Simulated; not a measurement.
# WZr, a composed functional: a self-consistent calculation at fixed positions

Program: an electronic-structure code (development build), plane waves with its own PAW datasets. The cell is a known structure type with other elements put in, then strained and with its atoms displaced. It was generated, and needn't be a real material.

## Input

Lengths are in Å, energies in eV and positions fractional. Keys for the starting density, mixing and convergence are left out.

```yaml
crystal:
  lattice:
    - [3.282969, 0.039207, -0.087194]
    - [0.039207, 3.375037, 0.02126]
    - [-0.087194, 0.02126, 3.150726]
  atoms:
    - { symbol: W, position: [0.486232, 0.482384, 0.517408] }
    - { symbol: Zr, position: [0.012481, 0.99173, 0.017705] }
kpoints:
  mp_grid: { grid: [4, 4, 4], shift: [0, 0, 0] }
magnetization:
  spin_polarized: false
scf:
  occupations: { method: fermi_dirac }
hamiltonian:
  pseudopotentials: { kind: paw }
  xc: { exchange: pbe, correlation: pbe, exx: { coeff: 0.207 } }
basis:
  ecutwfc: 420
```

## Result

The hybrid ran on the mesh above. Its free energy and density were then corrected to a 6×5×6 mesh, by adding the change that a PBE run showed between the two meshes.

- Free energy: -14568.0236 eV per cell, -7284.0118 eV per atom (its zero depends on the PAW datasets)
- Valence electrons: 26
- k-points at the start of the run: 36
- Spin: not polarised

Electrons near each atom are the smooth valence density's integral over a sphere (radii in Å: W 1.40, Zr 1.40). The spheres may overlap, only waves up to 11 Å⁻¹ are summed, and the values aren't ionic charges.

| Atom | Electrons |
|---|---|
| W 1 | 12.58 |
| Zr 2 | 10.48 |

Long-wave Fourier components of the smooth valence density, as its integral over the cell times exp(-iG·r), in electrons:

| h k l | d, Å | Re | Im |
|---|---|---|---|
| 0 1 0 | 3.374 | -1.48 | -0.57 |
| 1 0 0 | 3.279 | -1.47 | -1.23 |
| 0 0 1 | 3.147 | -1.44 | 0.14 |
| 1 1 0 | 2.380 | 9.50 | 0.93 |
| 1 0 -1 | 2.335 | 9.25 | 1.15 |
| 1 -1 0 | 2.324 | 9.14 | -0.66 |
| 0 1 1 | 2.318 | 9.20 | -0.23 |
| 0 1 -1 | 2.285 | 8.79 | 1.73 |
| 1 0 1 | 2.211 | 8.36 | -0.81 |
| 1 1 -1 | 1.926 | -0.49 | -0.81 |
| 1 -1 -1 | 1.914 | -0.63 | -0.35 |
| 1 1 1 | 1.872 | -0.62 | -0.65 |
| 1 -1 1 | 1.828 | -0.62 | -0.18 |
| 0 2 0 | 1.687 | 4.55 | 0.77 |

This state isn't known to be the ground state.
